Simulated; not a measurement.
# O6NdNbBa2, a composed functional: a self-consistent calculation at fixed positions

Program: an electronic-structure code (development build), plane waves with its own PAW datasets. The cell is strained, with displaced atoms. It was generated, and needn't be a real material.

## Input

Lengths are in Å, energies in eV and positions fractional. Keys for the starting density, mixing and convergence are left out.

```yaml
crystal:
  lattice:
    - [3.155247, 3.080363, 4.328012]
    - [3.077486, -3.096373, 4.394524]
    - [3.054397, 3.174567, -4.308379]
  atoms:
    - { symbol: O, position: [0.350309, 0.936131, 0.182708] }
    - { symbol: O, position: [0.213537, 0.534971, 0.823611] }
    - { symbol: O, position: [0.703165, 0.069265, 0.806122] }
    - { symbol: O, position: [0.782057, 0.476041, 0.16336] }
    - { symbol: Nd, position: [0.99456, 0.509803, 0.464811] }
    - { symbol: O, position: [0.286339, 0.516144, 0.260724] }
    - { symbol: O, position: [0.741778, 0.467469, 0.73387] }
    - { symbol: Nb, position: [0.473391, 0.545787, 0.012194] }
    - { symbol: Ba, position: [0.717907, 0.006086, 0.260354] }
    - { symbol: Ba, position: [0.273936, 0.957043, 0.735047] }
kpoints:
  mp_grid: { grid: [4, 4, 4], shift: [0.0, 0.5, 0.5] }
magnetization:
  spin_polarized: false
scf:
  occupations: { method: cold, width: 0.2006 }
  lower_state_search: "off"
hamiltonian:
  pseudopotentials: { kind: paw }
  xc:
    exchange: { pbe: { weight: 1.0, kappa: 0.833, mu: 0.1532 } }
    correlation: pbe
basis:
  ecutwfc: 420
```

## Result

- Free energy: -26917.7651 eV per cell, -2691.7765 eV per atom (its zero depends on the PAW datasets)
- Energy extrapolated to zero smearing: -26917.6501 eV per cell
- Valence electrons: 83
- k-points at the start of the run: 32
- Spin: not polarised

Electrons near each atom are the smooth valence density's integral over a sphere (radii in Å: O 0.95, Nd 1.40, Nb 1.40, Ba 1.40). The spheres may overlap, only waves up to 11 Å⁻¹ are summed, and the values aren't ionic charges.

| Atom | Electrons |
|---|---|
| O 1 | 5.84 |
| O 2 | 5.62 |
| O 3 | 5.62 |
| O 4 | 5.65 |
| Nd 5 | 11.65 |
| O 6 | 5.69 |
| O 7 | 5.63 |
| Nb 8 | 12.30 |
| Ba 9 | 7.38 |
| Ba 10 | 7.35 |

Long-wave Fourier components of the smooth valence density, as its integral over the cell times exp(-iG·r), in electrons:

| h k l | d, Å | Re | Im |
|---|---|---|---|
| 0 1 -1 | 5.075 | -3.34 | -0.51 |
| 1 1 0 | 5.060 | 1.58 | -0.85 |
| 1 0 0 | 4.970 | -5.69 | -0.15 |
| 0 0 1 | 4.937 | 7.37 | -2.48 |
| 1 0 1 | 4.407 | -17.5 | -0.02 |
| 1 1 -1 | 4.316 | 15.0 | -6.24 |
| 0 1 0 | 4.295 | -18.1 | 4.03 |
| 1 2 -1 | 3.097 | -11.0 | 1.24 |
| 2 1 0 | 3.088 | -10.9 | 0.11 |
| 1 -1 1 | 3.087 | 11.7 | 3.14 |
| 0 1 -2 | 3.079 | -13.0 | 3.77 |
| 1 1 1 | 3.064 | 12.0 | 2.07 |
| 1 0 -1 | 2.994 | -11.4 | -2.45 |
| 1 -1 2 | 2.658 | -3.50 | -1.69 |

This state isn't known to be the ground state.
